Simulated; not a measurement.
# Cu2Ba2Te6Y2, PBE: a self-consistent calculation at fixed positions

Program: an electronic-structure code (development build), plane waves with its own PAW datasets. The cell matches entry 1522271 of the Crystallography Open Database, at 0.979 times its volume per atom.

## Input

Lengths are in Å, energies in eV and positions fractional. Keys for the starting density, mixing and convergence are left out.

```yaml
crystal:
  lattice:
    - [4.370454, 0.0, 0.0]
    - [2.185227, -7.301965, 0.0]
    - [0.0, 0.0, -11.208661]
  atoms:
    - { symbol: Cu, position: [0.4673, 0.0654, 0.75] }
    - { symbol: Cu, position: [0.5327, 0.9346, 0.25] }
    - { symbol: Ba, position: [0.74997, 0.50006, 0.75] }
    - { symbol: Ba, position: [0.25003, 0.49994, 0.25] }
    - { symbol: Te, position: [0.3622, 0.2756, 0.94085] }
    - { symbol: Te, position: [0.6378, 0.7244, 0.44085] }
    - { symbol: Te, position: [0.6378, 0.7244, 0.05915] }
    - { symbol: Te, position: [0.3622, 0.2756, 0.55915] }
    - { symbol: "Y", position: [0.0, 0.0, 0.0] }
    - { symbol: "Y", position: [0.0, 0.0, 0.5] }
    - { symbol: Te, position: [0.07094, 0.85812, 0.75] }
    - { symbol: Te, position: [0.92906, 0.14188, 0.25] }
kpoints:
  mp_grid: { grid: [4, 3, 2], shift: [0.5, 0.5, 0.0] }
magnetization:
  spin_polarized: false
scf:
  occupations: { method: fermi_dirac }
  lower_state_search: "off"
hamiltonian:
  pseudopotentials: { kind: paw }
  xc: pbe
basis:
  ecutwfc: 420
```

## Result

- Free energy: -74741.5756 eV per cell, -6228.4646 eV per atom (its zero depends on the PAW datasets)
- Energy extrapolated to zero smearing: -74741.5747 eV per cell
- Valence electrons: 176
- k-points at the start of the run: 12
- Spin: not polarised

Electrons near each atom are the smooth valence density's integral over a sphere (radii in Å: Cu 1.40, Ba 1.40, Te 1.40, Y 1.40). The spheres may overlap, only waves up to 11 Å⁻¹ are summed, and the values aren't ionic charges.

| Atom | Electrons |
|---|---|
| Cu 1 | 18.48 |
| Cu 2 | 18.48 |
| Ba 3 | 7.37 |
| Ba 4 | 7.37 |
| Te 5 | 14.25 |
| Te 6 | 14.25 |
| Te 7 | 14.25 |
| Te 8 | 14.25 |
| Y 9 | 8.85 |
| Y 10 | 8.85 |
| Te 11 | 14.31 |
| Te 12 | 14.31 |

Long-wave Fourier components of the smooth valence density, as its integral over the cell times exp(-iG·r), in electrons:

| h k l | d, Å | Re | Im |
|---|---|---|---|
| 0 1 0 | 7.302 | 44.7 | 0.00 |
| 0 1 1 | 6.118 | 12.5 | 0.00 |
| 0 1 -1 | 6.118 | -12.5 | 0.00 |
| 0 0 2 | 5.604 | -19.0 | 0.00 |
| 0 1 2 | 4.446 | -25.5 | 0.00 |
| 0 1 -2 | 4.446 | -25.5 | 0.00 |
| 1 0 0 | 4.187 | -27.4 | 0.00 |
| 1 1 0 | 4.187 | -27.4 | 0.00 |
| 1 0 1 | 3.922 | 19.2 | 0.00 |
| 1 0 -1 | 3.922 | -19.2 | 0.00 |
| 1 1 1 | 3.922 | -19.2 | 0.00 |
| 1 1 -1 | 3.922 | 19.2 | 0.00 |
| 0 2 0 | 3.651 | -3.06 | 0.00 |
| 0 2 1 | 3.471 | -3.01 | 0.00 |

This state isn't known to be the ground state.
